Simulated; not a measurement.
# SrSn2Ag2, PBE: a self-consistent calculation at fixed positions

Program: an electronic-structure code (development build), plane waves with its own PAW datasets. The cell is strained, with displaced atoms. It was generated, and needn't be a real material.

## Input

Lengths are in Å, energies in eV and positions fractional. Keys for the starting density, mixing and convergence are left out.

```yaml
crystal:
  lattice:
    - [-0.01764, 4.674199, -0.010425]
    - [4.729512, -0.01764, -0.025358]
    - [2.387783, 2.341372, -5.892685]
  atoms:
    - { symbol: Sr, position: [0.958066, 0.983977, 0.032497] }
    - { symbol: Sn, position: [0.366975, 0.344906, 0.237894] }
    - { symbol: Sn, position: [0.583302, 0.712193, 0.767408] }
    - { symbol: Ag, position: [0.742624, 0.293202, 0.466835] }
    - { symbol: Ag, position: [0.294798, 0.771811, 0.442759] }
kpoints:
  mp_grid: { grid: [4, 4, 3], shift: [0.5, 0.0, 0.5] }
magnetization:
  spin_polarized: false
scf:
  occupations: { method: fermi_dirac }
  lower_state_search: "off"
hamiltonian:
  pseudopotentials: { kind: paw }
  xc: pbe
basis:
  ecutwfc: 420
```

## Result

- Free energy: -30774.8928 eV per cell, -6154.9786 eV per atom (its zero depends on the PAW datasets)
- Energy extrapolated to zero smearing: -30774.8644 eV per cell
- Valence electrons: 76
- k-points at the start of the run: 24
- Spin: not polarised

Electrons near each atom are the smooth valence density's integral over a sphere (radii in Å: Sr 1.40, Sn 1.40, Ag 1.40). The spheres may overlap, only waves up to 11 Å⁻¹ are summed, and the values aren't ionic charges.

| Atom | Electrons |
|---|---|
| Sr 1 | 8.02 |
| Sn 2 | 12.45 |
| Sn 3 | 12.26 |
| Ag 4 | 18.12 |
| Ag 5 | 18.14 |

Long-wave Fourier components of the smooth valence density, as its integral over the cell times exp(-iG·r), in electrons:

| h k l | d, Å | Re | Im |
|---|---|---|---|
| 0 0 1 | 5.875 | -22.6 | -11.1 |
| 0 1 1 | 4.404 | -8.76 | 3.58 |
| 0 1 0 | 4.371 | -3.96 | 2.60 |
| 1 0 1 | 4.350 | -5.38 | -1.21 |
| 1 0 0 | 4.336 | -14.9 | -0.25 |
| 1 -1 0 | 3.337 | -6.32 | 3.74 |
| 1 1 1 | 3.312 | -5.43 | 1.20 |
| 0 1 2 | 3.033 | 2.91 | -4.15 |
| 1 0 2 | 3.009 | 14.8 | 0.49 |
| 0 1 -1 | 3.000 | 18.2 | -0.80 |
| 1 0 -1 | 2.995 | 18.4 | 1.26 |
| 0 0 2 | 2.937 | 9.01 | 11.9 |
| 1 -1 -1 | 2.907 | 35.1 | -0.10 |
| 1 1 2 | 2.898 | 35.0 | 5.39 |

This state isn't known to be the ground state.
